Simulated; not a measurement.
# O2Sb4Ba4Mn3, a composed functional: a self-consistent calculation at fixed positions

Program: an electronic-structure code (development build), plane waves with its own PAW datasets. The cell is a crystal's, with a point defect. It was generated, and needn't be a real material.

## Input

Lengths are in Å, energies in eV and positions fractional. Keys for the starting density, mixing and convergence are left out.

```yaml
crystal:
  lattice:
    - [4.63372, 0.000927, -0.000675]
    - [-2.316057, 4.011828, 0.000471]
    - [-0.002873, 0.000654, 19.712963]
  atoms:
    - { symbol: O, position: [0.376114, 0.638428, 0.748751] }
    - { symbol: O, position: [0.718099, 0.387584, 0.247129] }
    - { symbol: Sb, position: [0.328291, 0.672225, 0.382755] }
    - { symbol: Sb, position: [0.639616, 0.315881, 0.890536] }
    - { symbol: Sb, position: [0.377514, 0.704322, 0.111614] }
    - { symbol: Sb, position: [0.647475, 0.332315, 0.628142] }
    - { symbol: Ba, position: [0.009557, 0.99974, 0.242058] }
    - { symbol: Ba, position: [0.945425, 0.951809, 0.737083] }
    - { symbol: Ba, position: [0.965735, 0.044467, 0.994669] }
    - { symbol: Ba, position: [0.977232, 0.960041, 0.502913] }
    - { symbol: Mn, position: [0.270217, 0.673239, 0.644763] }
    - { symbol: Mn, position: [0.696368, 0.305091, 0.139973] }
    - { symbol: Mn, position: [0.688088, 0.317957, 0.356374] }
kpoints:
  mp_grid: { grid: [5, 5, 1], shift: [0.0, 0.0, 0.0] }
magnetization:
  spin_polarized: false
scf:
  occupations: { method: fermi_dirac, width: 0.033 }
  lower_state_search: "off"
hamiltonian:
  pseudopotentials: { kind: paw }
  xc: { exchange: slater, correlation: pbe }
basis:
  ecutwfc: 420
```

## Result

- Free energy: -60510.7846 eV per cell, -4654.6757 eV per atom (its zero depends on the PAW datasets)
- Energy extrapolated to zero smearing: -60510.7354 eV per cell
- Valence electrons: 157
- k-points at the start of the run: 13
- Spin: not polarised

Electrons near each atom are the smooth valence density's integral over a sphere (radii in Å: O 0.95, Sb 1.40, Ba 1.40, Mn 1.40). The spheres may overlap, only waves up to 11 Å⁻¹ are summed, and the values aren't ionic charges.

| Atom | Electrons |
|---|---|
| O 1 | 5.45 |
| O 2 | 5.48 |
| Sb 3 | 13.13 |
| Sb 4 | 12.94 |
| Sb 5 | 13.17 |
| Sb 6 | 13.19 |
| Ba 7 | 7.40 |
| Ba 8 | 7.46 |
| Ba 9 | 7.38 |
| Ba 10 | 7.33 |
| Mn 11 | 14.36 |
| Mn 12 | 14.30 |
| Mn 13 | 14.21 |

Long-wave Fourier components of the smooth valence density, as its integral over the cell times exp(-iG·r), in electrons:

| h k l | d, Å | Re | Im |
|---|---|---|---|
| 0 0 1 | 19.713 | -7.56 | -10.3 |
| 0 0 2 | 9.857 | -15.3 | -16.5 |
| 0 0 3 | 6.571 | 18.3 | -7.20 |
| 0 0 4 | 4.928 | -45.2 | 13.2 |
| 1 0 0 | 4.013 | -20.6 | 15.1 |
| 0 1 0 | 4.012 | -19.3 | -8.87 |
| 1 -1 0 | 4.012 | -30.3 | -7.94 |
| 0 0 5 | 3.943 | -4.05 | 10.3 |
| 1 0 -1 | 3.933 | -12.5 | 7.55 |
| 1 0 1 | 3.933 | 8.52 | 11.7 |
| 0 1 1 | 3.932 | -2.80 | -8.17 |
| 1 -1 -1 | 3.932 | 7.00 | -9.89 |
| 0 1 -1 | 3.932 | 13.6 | -12.0 |
| 1 -1 1 | 3.931 | 1.48 | 8.47 |

This state isn't known to be the ground state.
